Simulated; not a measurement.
# I4Tl2Ag2, r2SCAN: a self-consistent calculation at fixed positions

Program: an electronic-structure code (development build), plane waves with its own PAW datasets. The cell is strained, with displaced atoms. It was generated, and needn't be a real material.

## Input

Lengths are in Å, energies in eV and positions fractional. Keys for the starting density, mixing and convergence are left out.

```yaml
crystal:
  lattice:
    - [-4.073506, 4.281679, 4.013327]
    - [4.043196, -4.22669, 3.920456]
    - [4.212779, 4.365963, -3.953457]
  atoms:
    - { symbol: I, position: [0.71282, 0.197382, 0.847799] }
    - { symbol: I, position: [0.20008, 0.347868, 0.498896] }
    - { symbol: I, position: [0.331222, 0.81525, 0.150222] }
    - { symbol: I, position: [0.82795, 0.709314, 0.521705] }
    - { symbol: Tl, position: [0.27708, 0.276625, 0.042342] }
    - { symbol: Tl, position: [0.752612, 0.723955, 0.019354] }
    - { symbol: Ag, position: [0.235297, 0.716856, 0.475968] }
    - { symbol: Ag, position: [0.699677, 0.228285, 0.51131] }
kpoints:
  mp_grid: { grid: [3, 3, 3], shift: [0.5, 0.0, 0.0] }
magnetization:
  spin_polarized: false
scf:
  occupations: { method: fermi_dirac, width: 0.018 }
  lower_state_search: "off"
hamiltonian:
  pseudopotentials: { kind: paw }
  xc: r2scan
basis:
  ecutwfc: 500
```

## Result

- Free energy: -68240.7628 eV per cell, -8530.0953 eV per atom (its zero depends on the PAW datasets)
- Energy extrapolated to zero smearing: -68240.7628 eV per cell
- Valence electrons: 132
- k-points at the start of the run: 14
- Spin: not polarised

Electrons near each atom are the smooth valence density's integral over a sphere (radii in Å: I 1.40, Tl 1.40, Ag 1.40). The spheres may overlap, only waves up to 11 Å⁻¹ are summed, and the values aren't ionic charges.

| Atom | Electrons |
|---|---|
| I 1 | 15.17 |
| I 2 | 15.13 |
| I 3 | 15.12 |
| I 4 | 15.08 |
| Tl 5 | 11.13 |
| Tl 6 | 11.12 |
| Ag 7 | 17.99 |
| Ag 8 | 18.04 |

Long-wave Fourier components of the smooth valence density, as its integral over the cell times exp(-iG·r), in electrons:

| h k l | d, Å | Re | Im |
|---|---|---|---|
| 0 0 1 | 6.070 | -24.9 | -3.45 |
| 1 0 0 | 5.886 | -4.43 | -0.13 |
| 1 -1 0 | 5.873 | -21.8 | 1.67 |
| 0 1 -1 | 5.804 | -6.31 | -1.63 |
| 1 0 -1 | 5.742 | 13.5 | -0.85 |
| 0 1 0 | 5.696 | -6.24 | 1.57 |
| 1 -1 1 | 4.322 | 17.4 | -2.07 |
| 1 -1 -1 | 4.126 | 14.1 | 0.28 |
| 1 1 -1 | 3.966 | 3.32 | -20.8 |
| 1 0 1 | 3.499 | -34.5 | 5.17 |
| 0 1 -2 | 3.475 | -30.2 | 2.16 |
| 2 -1 0 | 3.432 | 36.3 | -0.23 |
| 1 0 -2 | 3.409 | 19.8 | -3.94 |
| 0 1 1 | 3.405 | 29.7 | -1.10 |

This state isn't known to be the ground state.
